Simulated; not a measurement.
# Ir2LiO6Ag3, a composed functional: a self-consistent calculation at fixed positions

Program: an electronic-structure code (development build), plane waves with its own PAW datasets. The cell is disordered. It was generated, and needn't be a real material.

## Input

Lengths are in Å, energies in eV and positions fractional. Keys for the starting density, mixing and convergence are left out.

```yaml
crystal:
  lattice:
    - [5.102588, -0.724617, -0.373858]
    - [-0.522358, 5.418883, 1.142051]
    - [-0.261074, 0.277075, 6.060375]
  atoms:
    - { symbol: Ir, position: [0.995525, 0.435939, 0.328793] }
    - { symbol: Ir, position: [0.411015, 0.207689, 0.568903] }
    - { symbol: Li, position: [0.068677, 0.752421, 0.613695] }
    - { symbol: O, position: [0.826974, 0.10369, 0.612629] }
    - { symbol: O, position: [0.52777, 0.894312, 0.440212] }
    - { symbol: O, position: [0.649763, 0.977851, 0.863345] }
    - { symbol: O, position: [0.108462, 0.050143, 0.291081] }
    - { symbol: O, position: [0.403132, 0.278444, 0.177111] }
    - { symbol: O, position: [0.623646, 0.617015, 0.401333] }
    - { symbol: Ag, position: [0.009818, 0.298343, 0.91808] }
    - { symbol: Ag, position: [0.578008, 0.557464, 0.846811] }
    - { symbol: Ag, position: [0.250119, 0.874714, 0.026444] }
kpoints:
  mp_grid: { grid: [4, 4, 3], shift: [0.5, 0.5, 0.0] }
magnetization:
  spin_polarized: false
scf:
  occupations: { method: cold, width: 0.1025 }
  lower_state_search: "off"
hamiltonian:
  pseudopotentials: { kind: paw }
  xc: { exchange: { rpw86: 0.11, b88: 0.89 }, correlation: vwn5 }
basis:
  ecutwfc: 420
```

## Result

- Free energy: -50783.3171 eV per cell, -4231.9431 eV per atom (its zero depends on the PAW datasets)
- Energy extrapolated to zero smearing: -50783.3174 eV per cell
- Valence electrons: 130
- k-points at the start of the run: 24
- Spin: not polarised

Electrons near each atom are the smooth valence density's integral over a sphere (radii in Å: Ir 1.40, Li 1.40, O 0.95, Ag 1.40). The spheres may overlap, only waves up to 11 Å⁻¹ are summed, and the values aren't ionic charges.

| Atom | Electrons |
|---|---|
| Ir 1 | 15.54 |
| Ir 2 | 15.56 |
| Li 3 | 2.70 |
| O 4 | 5.42 |
| O 5 | 5.36 |
| O 6 | 5.48 |
| O 7 | 5.44 |
| O 8 | 5.42 |
| O 9 | 5.37 |
| Ag 10 | 18.04 |
| Ag 11 | 17.96 |
| Ag 12 | 17.97 |

Long-wave Fourier components of the smooth valence density, as its integral over the cell times exp(-iG·r), in electrons:

| h k l | d, Å | Re | Im |
|---|---|---|---|
| 0 0 1 | 5.862 | 9.77 | 6.37 |
| 0 1 0 | 5.246 | -3.79 | -17.3 |
| 1 0 0 | 5.001 | -3.91 | -10.1 |
| 0 1 1 | 4.458 | 1.50 | 7.72 |
| 1 -1 0 | 4.104 | -1.54 | 0.45 |
| 1 0 -1 | 3.929 | 21.6 | 4.37 |
| 1 -1 -1 | 3.806 | 3.48 | -5.52 |
| 1 0 1 | 3.691 | -4.63 | -23.1 |
| 0 1 -1 | 3.523 | -3.38 | 7.95 |
| 1 1 0 | 3.274 | -5.43 | -28.6 |
| 1 -1 1 | 3.045 | -10.1 | 13.8 |
| 1 1 1 | 2.994 | 14.8 | -11.7 |
| 0 0 2 | 2.931 | 13.3 | 22.9 |
| 0 1 2 | 2.857 | 11.3 | -19.9 |

This state isn't known to be the ground state.
